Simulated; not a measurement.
# Li4Ga2Si2O8, a composed functional: a self-consistent calculation at fixed positions

Program: an electronic-structure code (development build), plane waves with its own PAW datasets. The cell is a known structure type with other elements put in, at an estimated volume. It was generated, and needn't be a real material.

## Input

Lengths are in Å, energies in eV and positions fractional. Keys for the starting density, mixing and convergence are left out.

```yaml
crystal:
  lattice:
    - [6.458349, 0.0, 0.0]
    - [0.0, 5.505458, 0.0]
    - [0.0, 0.0, 5.115256]
  atoms:
    - { symbol: Li, position: [0.24615, 0.33081, 0.00692] }
    - { symbol: Li, position: [0.25385, 0.66919, 0.50692] }
    - { symbol: Li, position: [0.75385, 0.33081, 0.00692] }
    - { symbol: Li, position: [0.74615, 0.66919, 0.50692] }
    - { symbol: Ga, position: [0.5, 0.82806, 0.99801] }
    - { symbol: Ga, position: [0.0, 0.17194, 0.49801] }
    - { symbol: Si, position: [0.0, 0.83175, 0.00943] }
    - { symbol: Si, position: [0.5, 0.16825, 0.50943] }
    - { symbol: O, position: [0.21837, 0.68523, 0.89528] }
    - { symbol: O, position: [0.28163, 0.31477, 0.39528] }
    - { symbol: O, position: [0.78163, 0.68523, 0.89528] }
    - { symbol: O, position: [0.71837, 0.31477, 0.39528] }
    - { symbol: O, position: [0.0, 0.12537, 0.92156] }
    - { symbol: O, position: [0.5, 0.87463, 0.42156] }
    - { symbol: O, position: [0.5, 0.17326, 0.84733] }
    - { symbol: O, position: [0.0, 0.82674, 0.34733] }
kpoints:
  mp_grid: { grid: [3, 3, 4], shift: [0.0, 0.0, 0.0] }
magnetization:
  spin_polarized: false
scf:
  occupations: { method: gaussian, width: 0.0376 }
  lower_state_search: "off"
hamiltonian:
  pseudopotentials: { kind: paw }
  xc: { exchange: { slater: 0.81, rpw86: 0.19 }, correlation: pbe }
basis:
  ecutwfc: 420
```

## Result

- Free energy: -13840.7558 eV per cell, -865.0472 eV per atom (its zero depends on the PAW datasets)
- Energy extrapolated to zero smearing: -13840.7539 eV per cell
- Valence electrons: 94
- k-points at the start of the run: 12
- Spin: not polarised

Electrons near each atom are the smooth valence density's integral over a sphere (radii in Å: Li 1.40, Ga 1.40, Si 1.40, O 0.95). The spheres may overlap, only waves up to 11 Å⁻¹ are summed, and the values aren't ionic charges.

| Atom | Electrons |
|---|---|
| Li 1 | 3.42 |
| Li 2 | 3.42 |
| Li 3 | 3.42 |
| Li 4 | 3.42 |
| Ga 5 | 12.13 |
| Ga 6 | 12.13 |
| Si 7 | 5.97 |
| Si 8 | 5.97 |
| O 9 | 5.70 |
| O 10 | 5.70 |
| O 11 | 5.70 |
| O 12 | 5.70 |
| O 13 | 5.72 |
| O 14 | 5.72 |
| O 15 | 5.70 |
| O 16 | 5.70 |

Long-wave Fourier components of the smooth valence density, as its integral over the cell times exp(-iG·r), in electrons:

| h k l | d, Å | Re | Im |
|---|---|---|---|
| 0 1 0 | 5.505 | 12.5 | 0.00 |
| 1 1 0 | 4.190 | 0.00 | -9.70 |
| 1 -1 0 | 4.190 | 0.00 | 9.70 |
| 1 0 1 | 4.010 | -10.5 | -1.52 |
| 1 0 -1 | 4.010 | -10.5 | 1.52 |
| 0 1 1 | 3.747 | -0.98 | 16.1 |
| 0 1 -1 | 3.747 | 0.98 | 16.1 |
| 1 1 1 | 3.241 | -5.56 | -1.55 |
| 1 1 -1 | 3.241 | -5.56 | 1.55 |
| 1 -1 1 | 3.241 | -5.56 | -1.55 |
| 1 -1 -1 | 3.241 | -5.56 | 1.55 |
| 2 0 0 | 3.229 | 14.5 | 0.00 |
| 2 1 0 | 2.785 | 28.5 | 0.00 |
| 2 -1 0 | 2.785 | 28.5 | 0.00 |

This state isn't known to be the ground state.
